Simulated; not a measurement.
# Er2Sb4Ni2, PBE: a self-consistent calculation at fixed positions

Program: an electronic-structure code (development build), plane waves with its own PAW datasets. The cell is a known structure type with other elements put in, then strained and with its atoms displaced. It was generated, and needn't be a real material.

## Input

Lengths are in Å, energies in eV and positions fractional. Keys for the starting density, mixing and convergence are left out.

```yaml
crystal:
  lattice:
    - [4.152142, 0.008628, 0.00537]
    - [0.008628, 4.163106, 0.016717]
    - [0.013161, 0.040972, 10.152813]
  atoms:
    - { symbol: Er, position: [0.265836, 0.270732, 0.282164] }
    - { symbol: Er, position: [0.767049, 0.759047, 0.735538] }
    - { symbol: Sb, position: [0.238124, 0.27501, 0.836425] }
    - { symbol: Sb, position: [0.728413, 0.721723, 0.191998] }
    - { symbol: Ni, position: [0.745136, 0.276039, 0.021184] }
    - { symbol: Ni, position: [0.217532, 0.727977, 0.990342] }
    - { symbol: Sb, position: [0.761938, 0.263482, 0.487764] }
    - { symbol: Sb, position: [0.280082, 0.724291, 0.498088] }
kpoints:
  mp_grid: { grid: [4, 4, 2], shift: [0.5, 0.0, 0.5] }
magnetization:
  spin_polarized: false
scf:
  occupations: { method: fermi_dirac }
  lower_state_search: "off"
hamiltonian:
  pseudopotentials: { kind: paw }
  xc: pbe
basis:
  ecutwfc: 420
```

## Result

- Free energy: -61792.7893 eV per cell, -7724.0987 eV per atom (its zero depends on the PAW datasets)
- Energy extrapolated to zero smearing: -61792.2293 eV per cell
- Valence electrons: 140
- k-points at the start of the run: 16
- Spin: not polarised

Electrons near each atom are the smooth valence density's integral over a sphere (radii in Å: Er 1.40, Sb 1.40, Ni 1.38). The spheres may overlap, only waves up to 11 Å⁻¹ are summed, and the values aren't ionic charges.

| Atom | Electrons |
|---|---|
| Er 1 | 20.19 |
| Er 2 | 20.03 |
| Sb 3 | 13.25 |
| Sb 4 | 13.21 |
| Ni 5 | 17.36 |
| Ni 6 | 17.40 |
| Sb 7 | 13.28 |
| Sb 8 | 13.28 |

Long-wave Fourier components of the smooth valence density, as its integral over the cell times exp(-iG·r), in electrons:

| h k l | d, Å | Re | Im |
|---|---|---|---|
| 0 0 1 | 10.152 | 12.8 | -3.30 |
| 0 0 2 | 5.076 | 5.73 | 6.48 |
| 0 1 0 | 4.163 | -12.4 | -0.01 |
| 1 0 0 | 4.152 | 0.86 | 0.34 |
| 0 1 1 | 3.863 | -20.8 | 4.10 |
| 1 0 1 | 3.847 | -6.44 | 5.88 |
| 0 1 -1 | 3.841 | 14.5 | -3.33 |
| 1 0 -1 | 3.840 | 14.2 | -5.45 |
| 0 0 3 | 3.384 | 3.02 | -2.68 |
| 0 1 2 | 3.232 | 15.4 | -4.12 |
| 1 0 2 | 3.218 | 29.1 | -2.48 |
| 1 0 -2 | 3.210 | -25.6 | -4.72 |
| 0 1 -2 | 3.206 | -22.3 | -2.23 |
| 1 1 0 | 2.946 | -1.63 | 4.77 |

This state isn't known to be the ground state.
